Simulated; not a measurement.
# La2, r2SCAN: a self-consistent calculation at fixed positions

Program: an electronic-structure code (development build), plane waves with its own PAW datasets. The cell is a known structure type with other elements put in, at an estimated volume. It was generated, and needn't be a real material.

## Input

Lengths are in Å, energies in eV and positions fractional. Keys for the starting density, mixing and convergence are left out.

```yaml
crystal:
  lattice:
    - [1.846866, 3.198862, 0.0]
    - [-1.846866, 3.198862, 0.0]
    - [0.0, 0.0, 6.031408]
  atoms:
    - { symbol: La, position: [0.33333, 0.33334, 0.25] }
    - { symbol: La, position: [0.66666, 0.66667, 0.75] }
kpoints:
  mp_grid: { grid: [6, 6, 3], shift: [0.0, 0.0, 0.0] }
magnetization:
  spin_polarized: false
scf:
  occupations: { method: cold, width: 0.1429 }
  lower_state_search: "off"
hamiltonian:
  pseudopotentials: { kind: paw }
  xc: r2scan
basis:
  ecutwfc: 500
```

## Result

- Free energy: -12529.3400 eV per cell, -6264.6700 eV per atom (its zero depends on the PAW datasets)
- Energy extrapolated to zero smearing: -12529.3371 eV per cell
- Valence electrons: 22
- k-points at the start of the run: 14
- Spin: not polarised

Electrons near each atom are the smooth valence density's integral over a sphere (radii in Å: La 1.40). The spheres may overlap, only waves up to 11 Å⁻¹ are summed, and the values aren't ionic charges.

| Atom | Electrons |
|---|---|
| La 1 | 8.28 |
| La 2 | 8.28 |

Long-wave Fourier components of the smooth valence density, as its integral over the cell times exp(-iG·r), in electrons:

| h k l | d, Å | Re | Im |
|---|---|---|---|
| 0 1 0 | 3.199 | -4.37 | 0.00 |
| 1 0 0 | 3.199 | -4.37 | 0.00 |
| 1 1 0 | 3.199 | -4.37 | 0.00 |
| 0 0 2 | 3.016 | -7.87 | 0.00 |
| 0 1 1 | 2.826 | -6.09 | 0.00 |
| 0 1 -1 | 2.826 | 6.09 | 0.00 |
| 1 0 1 | 2.826 | -6.09 | 0.00 |
| 1 0 -1 | 2.826 | 6.09 | 0.00 |
| 1 1 1 | 2.826 | 6.09 | 0.00 |
| 1 1 -1 | 2.826 | -6.09 | 0.00 |
| 0 1 2 | 2.194 | 2.02 | 0.00 |
| 0 1 -2 | 2.194 | 2.02 | 0.00 |
| 1 0 2 | 2.194 | 2.02 | 0.00 |
| 1 0 -2 | 2.194 | 2.02 | 0.00 |

This state isn't known to be the ground state.
